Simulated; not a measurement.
# V2O8Mo, PBE: a self-consistent calculation at fixed positions

Program: an electronic-structure code (development build), plane waves with its own PAW datasets. The cell is strained, with displaced atoms. It was generated, and needn't be a real material.

## Input

Lengths are in Å, energies in eV and positions fractional. Keys for the starting density, mixing and convergence are left out.

```yaml
crystal:
  lattice:
    - [0.145633, 3.706717, -0.040999]
    - [9.51155, -1.463127, -0.058581]
    - [0.03367, 0.046775, -4.139715]
  atoms:
    - { symbol: V, position: [0.213823, 0.393929, 0.009869] }
    - { symbol: V, position: [0.80052, 0.614882, 0.056271] }
    - { symbol: O, position: [0.200209, 0.366952, 0.48322] }
    - { symbol: O, position: [0.76083, 0.611376, 0.463766] }
    - { symbol: O, position: [0.074591, 0.186816, 0.904844] }
    - { symbol: O, position: [0.957212, 0.802557, 0.90599] }
    - { symbol: Mo, position: [0.947501, 0.999627, 0.999161] }
    - { symbol: O, position: [0.669592, 0.411594, 0.836646] }
    - { symbol: O, position: [0.294022, 0.598609, 0.903878] }
    - { symbol: O, position: [0.031452, 0.009231, 0.449528] }
    - { symbol: O, position: [0.504755, 0.000238, 0.06904] }
kpoints:
  mp_grid: { grid: [5, 2, 4], shift: [0.5, 0.5, 0.0] }
magnetization:
  spin_polarized: false
scf:
  occupations: { method: cold, width: 0.0176 }
  lower_state_search: "off"
hamiltonian:
  pseudopotentials: { kind: paw }
  xc: pbe
basis:
  ecutwfc: 420
```

## Result

- Free energy: -15318.4701 eV per cell, -1392.5882 eV per atom (its zero depends on the PAW datasets)
- Energy extrapolated to zero smearing: -15318.4700 eV per cell
- Valence electrons: 88
- k-points at the start of the run: 20
- Spin: not polarised

Electrons near each atom are the smooth valence density's integral over a sphere (radii in Å: V 1.40, O 0.95, Mo 1.40). The spheres may overlap, only waves up to 11 Å⁻¹ are summed, and the values aren't ionic charges.

| Atom | Electrons |
|---|---|
| V 1 | 12.74 |
| V 2 | 13.29 |
| O 3 | 5.43 |
| O 4 | 5.57 |
| O 5 | 5.64 |
| O 6 | 5.63 |
| Mo 7 | 13.99 |
| O 8 | 5.60 |
| O 9 | 5.65 |
| O 10 | 5.59 |
| O 11 | 5.87 |

Long-wave Fourier components of the smooth valence density, as its integral over the cell times exp(-iG·r), in electrons:

| h k l | d, Å | Re | Im |
|---|---|---|---|
| 0 1 0 | 9.561 | -8.05 | 0.06 |
| 0 2 0 | 4.780 | 21.3 | -1.59 |
| 0 0 1 | 4.139 | 33.4 | 3.56 |
| 0 1 1 | 3.819 | 1.95 | -1.40 |
| 0 1 -1 | 3.777 | -3.21 | 5.45 |
| 1 0 0 | 3.685 | 20.6 | 0.73 |
| 1 -1 0 | 3.577 | 25.5 | 1.32 |
| 1 1 0 | 3.315 | -6.40 | 1.99 |
| 0 3 0 | 3.187 | 24.7 | -1.19 |
| 0 2 1 | 3.152 | 3.11 | -6.37 |
| 0 2 -1 | 3.106 | 10.7 | 4.12 |
| 1 -2 0 | 3.093 | -14.2 | 4.04 |
| 1 0 1 | 2.786 | 7.71 | 1.66 |
| 1 2 0 | 2.771 | 13.1 | 1.47 |

This state isn't known to be the ground state.
